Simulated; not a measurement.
# CaMg2Sb2, r2SCAN: a self-consistent calculation at fixed positions

Program: an electronic-structure code (development build), plane waves with its own PAW datasets. The cell is a known structure type with other elements put in, at an estimated volume. It was generated, and needn't be a real material.

## Input

Lengths are in Å, energies in eV and positions fractional. Keys for the starting density, mixing and convergence are left out.

```yaml
crystal:
  lattice:
    - [4.639928, 0.0, 0.0]
    - [-2.319964, 4.018298, 0.0]
    - [0.0, 0.0, 7.515669]
  atoms:
    - { symbol: Ca, position: [0.0, 0.0, 0.0] }
    - { symbol: Mg, position: [0.3333, 0.6667, 0.6301] }
    - { symbol: Mg, position: [0.6667, 0.3333, 0.3699] }
    - { symbol: Sb, position: [0.3333, 0.6667, 0.2413] }
    - { symbol: Sb, position: [0.6667, 0.3333, 0.7587] }
kpoints:
  mp_grid: { grid: [5, 5, 3], shift: [0.0, 0.0, 0.0] }
magnetization:
  spin_polarized: false
scf:
  occupations: { method: fermi_dirac }
  lower_state_search: "off"
hamiltonian:
  pseudopotentials: { kind: paw }
  xc: r2scan
basis:
  ecutwfc: 500
```

## Result

- Free energy: -18677.1652 eV per cell, -3735.4330 eV per atom (its zero depends on the PAW datasets)
- Energy extrapolated to zero smearing: -18677.1651 eV per cell
- Valence electrons: 60
- k-points at the start of the run: 24
- Spin: not polarised

Electrons near each atom are the smooth valence density's integral over a sphere (radii in Å: Ca 1.40, Mg 1.40, Sb 1.40). The spheres may overlap, only waves up to 11 Å⁻¹ are summed, and the values aren't ionic charges.

| Atom | Electrons |
|---|---|
| Ca 1 | 8.37 |
| Mg 2 | 8.87 |
| Mg 3 | 8.87 |
| Sb 4 | 13.31 |
| Sb 5 | 13.31 |

Long-wave Fourier components of the smooth valence density, as its integral over the cell times exp(-iG·r), in electrons:

| h k l | d, Å | Re | Im |
|---|---|---|---|
| 0 0 1 | 7.516 | -2.33 | 0.00 |
| 0 1 0 | 4.018 | -12.1 | 0.00 |
| 1 0 0 | 4.018 | -12.1 | 0.00 |
| 1 -1 0 | 4.018 | -12.1 | 0.00 |
| 0 0 2 | 3.758 | -15.5 | 0.00 |
| 0 1 1 | 3.544 | 19.0 | 0.00 |
| 0 1 -1 | 3.544 | 2.84 | 0.00 |
| 1 0 1 | 3.544 | 2.84 | 0.00 |
| 1 0 -1 | 3.544 | 19.0 | 0.00 |
| 1 -1 1 | 3.544 | 19.0 | 0.00 |
| 1 -1 -1 | 3.544 | 2.85 | 0.00 |
| 0 1 2 | 2.745 | 27.0 | 0.00 |
| 0 1 -2 | 2.745 | 0.49 | 0.00 |
| 1 0 2 | 2.745 | 0.49 | 0.00 |

This state isn't known to be the ground state.
